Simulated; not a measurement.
# Se2CaV, a composed functional: a self-consistent calculation at fixed positions

Program: an electronic-structure code (development build), plane waves with its own PAW datasets. The cell is a known structure type with other elements put in, at an estimated volume. It was generated, and needn't be a real material.

## Input

Lengths are in Å, energies in eV and positions fractional. Keys for the starting density, mixing and convergence are left out.

```yaml
crystal:
  lattice:
    - [3.76214288, 0.0, 0.0]
    - [-1.88107094, 3.25811537, 0.0]
    - [0.0, 0.0, 6.83146665]
  atoms:
    - { symbol: Se, position: [0.3333, 0.6667, 0.235] }
    - { symbol: Se, position: [0.6667, 0.3333, 0.765] }
    - { symbol: Ca, position: [0.0, 0.0, 0.5] }
    - { symbol: V, position: [0.0, 0.0, 0.0] }
kpoints:
  mp_grid: { grid: [6, 6, 3], shift: [0.0, 0.0, 0.5] }
magnetization:
  spin_polarized: false
scf:
  occupations: { method: fermi_dirac }
  lower_state_search: "off"
hamiltonian:
  pseudopotentials: { kind: paw }
  xc: { exchange: { b88: 0.3, slater: 0.7 }, correlation: lda }
basis:
  ecutwfc: 420
```

## Result

- Free energy: -15530.2890 eV per cell, -3882.5722 eV per atom (its zero depends on the PAW datasets)
- Energy extrapolated to zero smearing: -15530.2053 eV per cell
- Valence electrons: 55
- k-points at the start of the run: 34
- Spin: not polarised

Electrons near each atom are the smooth valence density's integral over a sphere (radii in Å: Se 1.40, Ca 1.40, V 1.40). The spheres may overlap, only waves up to 11 Å⁻¹ are summed, and the values aren't ionic charges.

| Atom | Electrons |
|---|---|
| Se 1 | 15.19 |
| Se 2 | 15.19 |
| Ca 3 | 8.64 |
| V 4 | 11.87 |

Long-wave Fourier components of the smooth valence density, as its integral over the cell times exp(-iG·r), in electrons:

| h k l | d, Å | Re | Im |
|---|---|---|---|
| 0 0 1 | 6.832 | 5.87 | 0.00 |
| 0 0 2 | 3.416 | -8.06 | 0.00 |
| 0 1 0 | 3.258 | 3.38 | 0.00 |
| 1 0 0 | 3.258 | 3.38 | 0.00 |
| 1 -1 0 | 3.258 | 3.36 | 0.00 |
| 0 1 1 | 2.941 | 20.2 | 0.00 |
| 0 1 -1 | 2.941 | -17.0 | 0.00 |
| 1 0 1 | 2.941 | -17.0 | 0.00 |
| 1 0 -1 | 2.941 | 20.2 | 0.00 |
| 1 -1 1 | 2.941 | 20.2 | 0.00 |
| 1 -1 -1 | 2.941 | -17.0 | 0.00 |
| 0 1 2 | 2.358 | 23.0 | 0.00 |
| 0 1 -2 | 2.358 | 17.3 | 0.00 |
| 1 0 2 | 2.358 | 17.3 | 0.00 |

This state isn't known to be the ground state.
